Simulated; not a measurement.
# CoClO4, a composed functional: a self-consistent calculation at fixed positions

Program: an electronic-structure code (development build), plane waves with its own PAW datasets. The cell is a known structure type with other elements put in, at an estimated volume. It was generated, and needn't be a real material.

## Input

Lengths are in Å, energies in eV and positions fractional. Keys for the starting density, mixing and convergence are left out.

```yaml
crystal:
  lattice:
    - [0.0, 3.42717566, 3.42717566]
    - [3.42717566, 0.0, 3.42717566]
    - [3.42717566, 3.42717566, 0.0]
  atoms:
    - { symbol: Co, position: [0.5, 0.5, 0.5], spin: 3.0 }
    - { symbol: Cl, position: [0.0, 0.0, 0.0], spin: 0.0 }
    - { symbol: O, position: [0.127, 0.127, 0.127], spin: 0.0 }
    - { symbol: O, position: [0.619, 0.127, 0.127], spin: 0.0 }
    - { symbol: O, position: [0.127, 0.127, 0.619], spin: 0.0 }
    - { symbol: O, position: [0.127, 0.619, 0.127], spin: 0.0 }
kpoints:
  mp_grid: { grid: [5, 5, 5], shift: [0, 0, 0] }
magnetization:
  spin_polarized: true
scf:
  occupations: { method: fermi_dirac, width: 0.0849 }
hamiltonian:
  pseudopotentials: { kind: paw }
  xc:
    exchange: pbe
    correlation: pbe
    exx: { coeff: 0.334, omega: 0.22 }
basis:
  ecutwfc: 420
```

## Result

- Free energy: -8459.9681 eV per cell, -1409.9947 eV per atom (its zero depends on the PAW datasets)
- Energy extrapolated to zero smearing: -8459.9681 eV per cell
- Valence electrons: 48
- k-points at the start of the run: 10
- Spin: collinear
- Total spin moment of the cell: about 2.0 μB

Electrons near each atom are the smooth valence density's integral over a sphere (radii in Å: Co 1.39, Cl 1.28, O 0.95). The spheres may overlap, only waves up to 11 Å⁻¹ are summed, and the values aren't ionic charges. The spin moments are the program's own, from other spheres that don't overlap.

| Atom | Electrons | Spin moment, μB |
|---|---|---|
| Co 1 | 15.67 | 1.95 |
| Cl 2 | 9.72 | 0.00 |
| O 3 | 5.87 | 0.00 |
| O 4 | 5.87 | 0.00 |
| O 5 | 5.87 | 0.00 |
| O 6 | 5.87 | 0.00 |

Long-wave Fourier components of the smooth valence density, as its integral over the cell times exp(-iG·r), in electrons:

| h k l | d, Å | Re | Im |
|---|---|---|---|
| 0 0 1 | 3.957 | -2.98 | -7.45 |
| 0 1 0 | 3.957 | -2.98 | -7.45 |
| 1 0 0 | 3.957 | -2.98 | -7.45 |
| 1 1 1 | 3.957 | -2.98 | 7.45 |
| 0 1 1 | 3.427 | 16.5 | 0.00 |
| 1 0 1 | 3.427 | 16.5 | 0.00 |
| 1 1 0 | 3.427 | 16.5 | 0.00 |
| 1 2 1 | 2.423 | 13.2 | 0.00 |
| 2 1 1 | 2.423 | 13.2 | 0.00 |
| 0 1 -1 | 2.423 | 13.2 | 0.00 |
| 1 0 -1 | 2.423 | 13.2 | 0.00 |
| 1 1 2 | 2.423 | 13.2 | 0.00 |
| 1 -1 0 | 2.423 | 13.2 | 0.00 |
| 0 1 2 | 2.067 | -13.2 | -4.51 |

This state isn't known to be the ground state.
